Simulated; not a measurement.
# Al2Si2O6, PBE: a self-consistent calculation at fixed positions

Program: an electronic-structure code (development build), plane waves with its own PAW datasets. The cell is a known structure type with other elements put in, at an estimated volume. It was generated, and needn't be a real material.

## Input

Lengths are in Å, energies in eV and positions fractional. Keys for the starting density, mixing and convergence are left out.

```yaml
crystal:
  lattice:
    - [4.723566, 0.0, 0.0]
    - [-2.361783, 4.090734, 0.0]
    - [-2.361783, 1.363578, 4.848295]
  atoms:
    - { symbol: Al, position: [0.0, 0.0, 0.0] }
    - { symbol: Al, position: [0.5, 0.5, 0.5] }
    - { symbol: Si, position: [0.25, 0.75, 0.75] }
    - { symbol: Si, position: [0.75, 0.25, 0.25] }
    - { symbol: O, position: [0.94096, 0.75, 0.75] }
    - { symbol: O, position: [0.25, 0.44096, 0.75] }
    - { symbol: O, position: [0.55904, 0.05904, 0.75] }
    - { symbol: O, position: [0.05904, 0.25, 0.25] }
    - { symbol: O, position: [0.75, 0.55904, 0.25] }
    - { symbol: O, position: [0.44096, 0.94096, 0.25] }
kpoints:
  mp_grid: { grid: [5, 5, 4], shift: [0.0, 0.0, 0.0] }
magnetization:
  spin_polarized: false
scf:
  occupations: { method: fermi_dirac }
  lower_state_search: "off"
hamiltonian:
  pseudopotentials: { kind: paw }
  xc: pbe
basis:
  ecutwfc: 420
```

## Result

- Free energy: -5751.0729 eV per cell, -575.1073 eV per atom (its zero depends on the PAW datasets)
- Energy extrapolated to zero smearing: -5751.0052 eV per cell
- Valence electrons: 50
- k-points at the start of the run: 33
- Spin: not polarised

Electrons near each atom are the smooth valence density's integral over a sphere (radii in Å: Al 1.40, Si 1.40, O 0.95). The spheres may overlap, only waves up to 11 Å⁻¹ are summed, and the values aren't ionic charges.

| Atom | Electrons |
|---|---|
| Al 1 | 2.72 |
| Al 2 | 2.72 |
| Si 3 | 8.90 |
| Si 4 | 8.90 |
| O 5 | 6.01 |
| O 6 | 6.01 |
| O 7 | 6.01 |
| O 8 | 6.01 |
| O 9 | 6.01 |
| O 10 | 6.01 |

Long-wave Fourier components of the smooth valence density, as its integral over the cell times exp(-iG·r), in electrons:

| h k l | d, Å | Re | Im |
|---|---|---|---|
| 1 0 -1 | 3.565 | -4.17 | 0.00 |
| 1 -1 0 | 3.565 | -4.17 | 0.00 |
| 0 1 1 | 3.565 | -4.17 | 0.00 |
| 0 1 -1 | 2.718 | 4.31 | 0.00 |
| 1 0 1 | 2.718 | 4.31 | 0.00 |
| 1 -1 -2 | 2.718 | 4.31 | 0.00 |
| 0 0 2 | 2.424 | -23.9 | 0.00 |
| 1 1 0 | 2.362 | -10.1 | 0.00 |
| 1 -2 -1 | 2.362 | -10.1 | 0.00 |
| 2 -1 -1 | 2.362 | -10.1 | 0.00 |
| 2 -1 0 | 2.123 | 17.0 | 0.00 |
| 2 -1 -2 | 2.123 | -17.0 | 0.00 |
| 1 1 1 | 2.123 | -17.0 | 0.00 |
| 1 1 -1 | 2.123 | 17.0 | 0.00 |

This state isn't known to be the ground state.
